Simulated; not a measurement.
# MoYBa2O6, PBE +U with spin-orbit coupling: a self-consistent calculation at fixed positions

Program: an electronic-structure code (development build), plane waves with its own PAW datasets. The cell is a known structure type with other elements put in, at an estimated volume. It was generated, and needn't be a real material.

## Input

Lengths are in Å, energies in eV and positions fractional. Keys for the starting density, mixing and convergence are left out.

```yaml
crystal:
  lattice:
    - [0.0, 4.21725954, 4.21725954]
    - [4.21725954, 0.0, 4.21725954]
    - [4.21725954, 4.21725954, 0.0]
  atoms:
    - { symbol: Mo, position: [0.0, 0.0, 0.0] }
    - { symbol: "Y", position: [0.5, 0.5, 0.5] }
    - { symbol: Ba, position: [0.25, 0.25, 0.25] }
    - { symbol: Ba, position: [0.75, 0.75, 0.75] }
    - { symbol: O, position: [0.764389704, 0.235610296, 0.235610296] }
    - { symbol: O, position: [0.235610296, 0.764389704, 0.764389704] }
    - { symbol: O, position: [0.235610296, 0.764389704, 0.235610296] }
    - { symbol: O, position: [0.764389704, 0.235610296, 0.764389704] }
    - { symbol: O, position: [0.235610296, 0.235610296, 0.764389704] }
    - { symbol: O, position: [0.764389704, 0.764389704, 0.235610296] }
kpoints:
  mp_grid: { grid: [4, 4, 4], shift: [0.0, 0.0, 0.0] }
magnetization:
  noncollinear: true
  spin_orbit: true
scf:
  occupations: { method: gaussian, width: 0.0246 }
hamiltonian:
  pseudopotentials: { kind: paw_fr }
  xc: pbe
  hubbard:
    projectors: all-electron-ortho-atomic
    sites: [{ species: Mo, l: d, u: 3.1, j: 0.75 }]
basis:
  ecutwfc: 420
```

## Result

- Free energy: -24130.1704 eV per cell, -2413.0170 eV per atom (its zero depends on the PAW datasets)
- Energy extrapolated to zero smearing: -24130.1680 eV per cell
- Valence electrons: 81
- k-points at the start of the run: 36 (the crystal's symmetry wasn't imposed)
- Spin: spinor wavefunctions, with every site's spin moment under 0.01 μB

Electrons near each atom are the smooth valence density's integral over a sphere (radii in Å: Mo 1.40, Y 1.40, Ba 1.40, O 0.95). The spheres may overlap, only waves up to 11 Å⁻¹ are summed, and the values aren't ionic charges.

| Atom | Electrons |
|---|---|
| Mo 1 | 13.25 |
| Y 2 | 9.21 |
| Ba 3 | 7.36 |
| Ba 4 | 7.36 |
| O 5 | 5.70 |
| O 6 | 5.70 |
| O 7 | 5.70 |
| O 8 | 5.70 |
| O 9 | 5.70 |
| O 10 | 5.70 |

Eigenvalues of the Hubbard occupation matrices (spin and orbital together):

- Mo 1 4d: 0.37 0.37 0.38 0.38 0.39 0.39 0.41 0.41 0.54 0.54

Long-wave Fourier components of the smooth valence density, as its integral over the cell times exp(-iG·r), in electrons:

| h k l | d, Å | Re | Im |
|---|---|---|---|
| 0 0 1 | 4.870 | 5.70 | 0.00 |
| 0 1 0 | 4.870 | 5.70 | 0.00 |
| 1 0 0 | 4.870 | 5.70 | 0.00 |
| 1 1 1 | 4.870 | 5.70 | 0.00 |
| 0 1 1 | 4.217 | 16.7 | 0.00 |
| 1 0 1 | 4.217 | 16.8 | 0.00 |
| 1 1 0 | 4.217 | 16.7 | 0.00 |
| 0 1 -1 | 2.982 | 10.7 | 0.00 |
| 1 0 -1 | 2.982 | 10.7 | 0.00 |
| 1 1 2 | 2.982 | 10.7 | 0.00 |
| 1 2 1 | 2.982 | 10.7 | 0.00 |
| 1 -1 0 | 2.982 | 10.7 | 0.00 |
| 2 1 1 | 2.982 | 10.7 | 0.00 |
| 0 1 2 | 2.543 | 1.20 | 0.00 |

A later search on this cell and these settings reached a state 33 meV per atom lower, so the state above isn't the ground state.
